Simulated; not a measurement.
# Mn2O4Tl2, PBE +U: a self-consistent calculation at fixed positions

Program: an electronic-structure code (development build), plane waves with its own PAW datasets. The cell is a known structure type with other elements put in, then strained and with its atoms displaced. It was generated, and needn't be a real material.

## Input

Lengths are in Å, energies in eV and positions fractional. Keys for the starting density, mixing and convergence are left out.

```yaml
crystal:
  lattice:
    - [5.53602, -0.016485, -0.005802]
    - [-2.782287, 4.832149, -0.000325]
    - [0.004424, -3.219204, 4.813557]
  atoms:
    - { symbol: Mn, position: [0.352635, 0.749177, 0.124135], spin: 4.5, spin_axis: [1.0, 0.0, 0.0] }
    - { symbol: Mn, position: [0.632587, 0.256872, 0.882517], spin: 4.5, spin_axis: [-0.5, 0.86602, 0.0] }
    - { symbol: O, position: [0.506094, 0.992354, 0.501045] }
    - { symbol: O, position: [0.500492, 0.011503, 0.006941] }
    - { symbol: O, position: [0.000821, 0.493175, 0.001934] }
    - { symbol: O, position: [0.519403, 0.512056, 0.004493] }
    - { symbol: Tl, position: [0.120472, 0.257607, 0.381526] }
    - { symbol: Tl, position: [0.875177, 0.734414, 0.621145] }
kpoints:
  mp_grid: { grid: [4, 5, 4], shift: [0.0, 0.0, 0.5] }
magnetization:
  noncollinear: true
  spin_orbit: false
scf:
  occupations: { method: fermi_dirac }
hamiltonian:
  pseudopotentials: { kind: paw }
  xc: pbe
  hubbard:
    projectors: all-electron-ortho-atomic
    sites: [{ species: Mn, l: d, u_eff: 4.07 }]
basis:
  ecutwfc: 420
```

## Result

- Free energy: -32947.7445 eV per cell, -4118.4681 eV per atom (its zero depends on the PAW datasets)
- Energy extrapolated to zero smearing: -32947.7024 eV per cell
- Valence electrons: 80
- k-points at the start of the run: 80
- Spin: spinor wavefunctions
- Total spin moment of the cell: about (4.3, 6.1, 0.0) μB

Electrons near each atom are the smooth valence density's integral over a sphere (radii in Å: Mn 1.40, O 0.95, Tl 1.40). The spheres may overlap, only waves up to 11 Å⁻¹ are summed, and the values aren't ionic charges. The spin moments are the program's own, under a smooth weight round each atom that overlaps its neighbours', so an atom can show some of a neighbour's spin and they needn't add up to the total.

| Atom | Electrons | Spin moment (x, y, z), μB |
|---|---|---|
| Mn 1 | 16.62 | 1.98, 2.80, 0.00 |
| Mn 2 | 16.92 | 1.87, 2.65, 0.00 |
| O 3 | 5.70 | 0.29, 0.42, 0.00 |
| O 4 | 5.84 | 0.42, 0.59, 0.00 |
| O 5 | 5.99 | 0.53, 0.76, 0.00 |
| O 6 | 5.79 | 0.36, 0.52, 0.00 |
| Tl 7 | 11.13 | 0.01, 0.01, 0.00 |
| Tl 8 | 11.13 | 0.01, 0.01, 0.00 |

Eigenvalues of the Hubbard occupation matrices (spin and orbital together):

- Mn 1 3d: 0.10 0.11 0.16 0.18 0.20 0.77 0.83 0.87 0.98 0.98
- Mn 2 3d: 0.12 0.12 0.18 0.20 0.21 0.73 0.79 0.85 0.98 0.98

Long-wave Fourier components of the smooth valence density, as its integral over the cell times exp(-iG·r), in electrons:

| h k l | d, Å | Re | Im |
|---|---|---|---|
| 0 0 1 | 4.811 | 14.8 | -0.70 |
| 0 1 -1 | 4.577 | -14.2 | -0.05 |
| 1 -1 0 | 4.568 | -17.1 | -1.26 |
| 1 0 0 | 4.542 | -12.9 | 0.30 |
| 0 1 0 | 4.008 | -1.84 | 0.04 |
| 1 -1 1 | 4.003 | -1.28 | -0.81 |
| 1 0 -1 | 3.995 | 0.76 | 0.23 |
| 0 1 -2 | 2.891 | -33.2 | -0.89 |
| 1 -1 -1 | 2.889 | -33.0 | -2.47 |
| 1 0 1 | 2.879 | -32.9 | 0.01 |
| 1 -2 1 | 2.788 | 32.0 | -0.79 |
| 1 1 -1 | 2.774 | 31.9 | 0.81 |
| 2 -1 0 | 2.768 | 31.6 | 2.90 |
| 0 1 1 | 2.476 | -2.59 | -0.92 |

This state isn't known to be the ground state.
